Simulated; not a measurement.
# NdS2RbOs2Si2Sm, PBE: a self-consistent calculation at fixed positions

Program: an electronic-structure code (development build), plane waves with its own PAW datasets. The cell is a stack of two films. It was generated, and needn't be a real material.

## Input

Lengths are in Å, energies in eV and positions fractional. Keys for the starting density, mixing and convergence are left out.

```yaml
crystal:
  lattice:
    - [4.216578, 0.00483, -0.00727]
    - [2.113475, 4.579164, -0.015919]
    - [-0.020215, -0.031808, 11.755568]
  atoms:
    - { symbol: Nd, position: [0.244952, 0.258641, 0.188284] }
    - { symbol: S, position: [0.918586, 0.923836, 0.294695] }
    - { symbol: S, position: [0.607389, 0.59186, 0.078953] }
    - { symbol: Rb, position: [0.59512, 0.56252, 0.450547] }
    - { symbol: Os, position: [0.583773, 0.614766, 0.80662] }
    - { symbol: Os, position: [0.164917, 0.468617, 0.612421] }
    - { symbol: Si, position: [0.792467, 0.243658, 0.661646] }
    - { symbol: Si, position: [0.986563, 0.825034, 0.758834] }
    - { symbol: Sm, position: [0.321206, 0.169386, 0.902235] }
kpoints:
  mp_grid: { grid: [5, 4, 2], shift: [0.0, 0.5, 0.5] }
magnetization:
  spin_polarized: false
scf:
  occupations: { method: fermi_dirac }
  lower_state_search: "off"
hamiltonian:
  pseudopotentials: { kind: paw }
  xc: pbe
basis:
  ecutwfc: 420
```

## Result

- Free energy: -44683.4469 eV per cell, -4964.8274 eV per atom (its zero depends on the PAW datasets)
- Energy extrapolated to zero smearing: -44682.6944 eV per cell
- Valence electrons: 91
- k-points at the start of the run: 20
- Spin: not polarised

Electrons near each atom are the smooth valence density's integral over a sphere (radii in Å: Nd 1.40, S 1.32, Rb 1.40, Os 1.40, Si 1.40, Sm 1.40). The spheres may overlap, only waves up to 11 Å⁻¹ are summed, and the values aren't ionic charges.

| Atom | Electrons |
|---|---|
| Nd 1 | 11.46 |
| S 2 | 5.27 |
| S 3 | 5.20 |
| Rb 4 | 7.59 |
| Os 5 | 14.97 |
| Os 6 | 14.90 |
| Si 7 | 3.84 |
| Si 8 | 3.97 |
| Sm 9 | 13.74 |

Long-wave Fourier components of the smooth valence density, as its integral over the cell times exp(-iG·r), in electrons:

| h k l | d, Å | Re | Im |
|---|---|---|---|
| 0 0 1 | 11.755 | 4.68 | 17.0 |
| 0 0 2 | 5.878 | -11.7 | 0.40 |
| 0 1 0 | 4.577 | -20.5 | -7.56 |
| 0 1 -1 | 4.273 | 16.2 | 5.22 |
| 0 1 1 | 4.257 | 5.95 | -18.0 |
| 0 0 3 | 3.918 | -13.4 | 10.6 |
| 1 1 0 | 3.833 | -14.2 | -6.33 |
| 1 0 0 | 3.826 | -10.0 | -12.8 |
| 1 1 -1 | 3.650 | -11.4 | -8.19 |
| 1 0 -1 | 3.639 | -11.3 | 2.53 |
| 1 1 1 | 3.638 | -4.16 | -10.6 |
| 1 0 1 | 3.638 | -9.25 | -10.1 |
| 0 1 -2 | 3.620 | 3.60 | -14.1 |
| 0 1 2 | 3.602 | -8.63 | 9.07 |

This state isn't known to be the ground state.
